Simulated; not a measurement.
# Ni2Er2S4O2, a composed functional: a self-consistent calculation at fixed positions

Program: an electronic-structure code (development build), plane waves with its own PAW datasets. The cell is a known structure type with other elements put in, at an estimated volume. It was generated, and needn't be a real material.

## Input

Lengths are in Å, energies in eV and positions fractional. Keys for the starting density, mixing and convergence are left out.

```yaml
crystal:
  lattice:
    - [0.0, 0.0, 3.63210363]
    - [0.00952375, -7.79876294, 0.0]
    - [5.64874025, 0.0, 1.81605232]
  atoms:
    - { symbol: Ni, position: [0.5, 0.5, 0.0] }
    - { symbol: Ni, position: [0.0, 0.0, 0.0] }
    - { symbol: Er, position: [0.26555, 0.79203, 0.4689] }
    - { symbol: Er, position: [0.73445, 0.20797, 0.5311] }
    - { symbol: S, position: [0.5426, 0.8019, 0.9148] }
    - { symbol: S, position: [0.4574, 0.1981, 0.0852] }
    - { symbol: O, position: [0.8348, 0.9404, 0.3304] }
    - { symbol: O, position: [0.1652, 0.0596, 0.6696] }
    - { symbol: S, position: [0.865, 0.5299, 0.27] }
    - { symbol: S, position: [0.135, 0.4701, 0.73] }
kpoints:
  mp_grid: { grid: [5, 3, 3], shift: [0.5, 0.5, 0.5] }
magnetization:
  spin_polarized: false
scf:
  occupations: { method: methfessel_paxton, width: 0.0383 }
  lower_state_search: standard
hamiltonian:
  pseudopotentials: { kind: paw }
  xc: { exchange: r2scan, correlation: pbesol }
basis:
  ecutwfc: 500
```

## Result

- Free energy: -40700.5471 eV per cell, -4070.0547 eV per atom (its zero depends on the PAW datasets)
- Energy extrapolated to zero smearing: -40700.5466 eV per cell
- Valence electrons: 116
- k-points at the start of the run: 23
- Spin: not polarised

Electrons near each atom are the smooth valence density's integral over a sphere (radii in Å: Ni 1.38, Er 1.40, S 1.32, O 0.95). The spheres may overlap, only waves up to 11 Å⁻¹ are summed, and the values aren't ionic charges.

| Atom | Electrons |
|---|---|
| Ni 1 | 17.66 |
| Ni 2 | 17.87 |
| Er 3 | 19.88 |
| Er 4 | 19.88 |
| S 5 | 5.33 |
| S 6 | 5.33 |
| O 7 | 5.73 |
| O 8 | 5.73 |
| S 9 | 5.35 |
| S 10 | 5.35 |

Long-wave Fourier components of the smooth valence density, as its integral over the cell times exp(-iG·r), in electrons:

| h k l | d, Å | Re | Im |
|---|---|---|---|
| 0 1 0 | 7.799 | 14.3 | 0.00 |
| 0 0 1 | 5.649 | -2.93 | 0.00 |
| 0 1 1 | 4.577 | -3.00 | 0.00 |
| 0 1 -1 | 4.572 | -18.3 | 0.00 |
| 0 2 0 | 3.899 | 9.66 | 0.00 |
| 1 0 0 | 3.458 | -0.07 | 0.00 |
| 1 0 1 | 3.458 | -0.06 | 0.00 |
| 0 2 1 | 3.211 | 50.0 | 0.00 |
| 0 2 -1 | 3.207 | 40.6 | 0.00 |
| 1 1 1 | 3.162 | 2.33 | 0.00 |
| 1 -1 0 | 3.162 | 2.33 | 0.00 |
| 1 1 0 | 3.161 | 49.4 | 0.00 |
| 1 -1 1 | 3.161 | 49.4 | 0.00 |
| 0 0 2 | 2.824 | 45.0 | 0.00 |

This state isn't known to be the ground state.
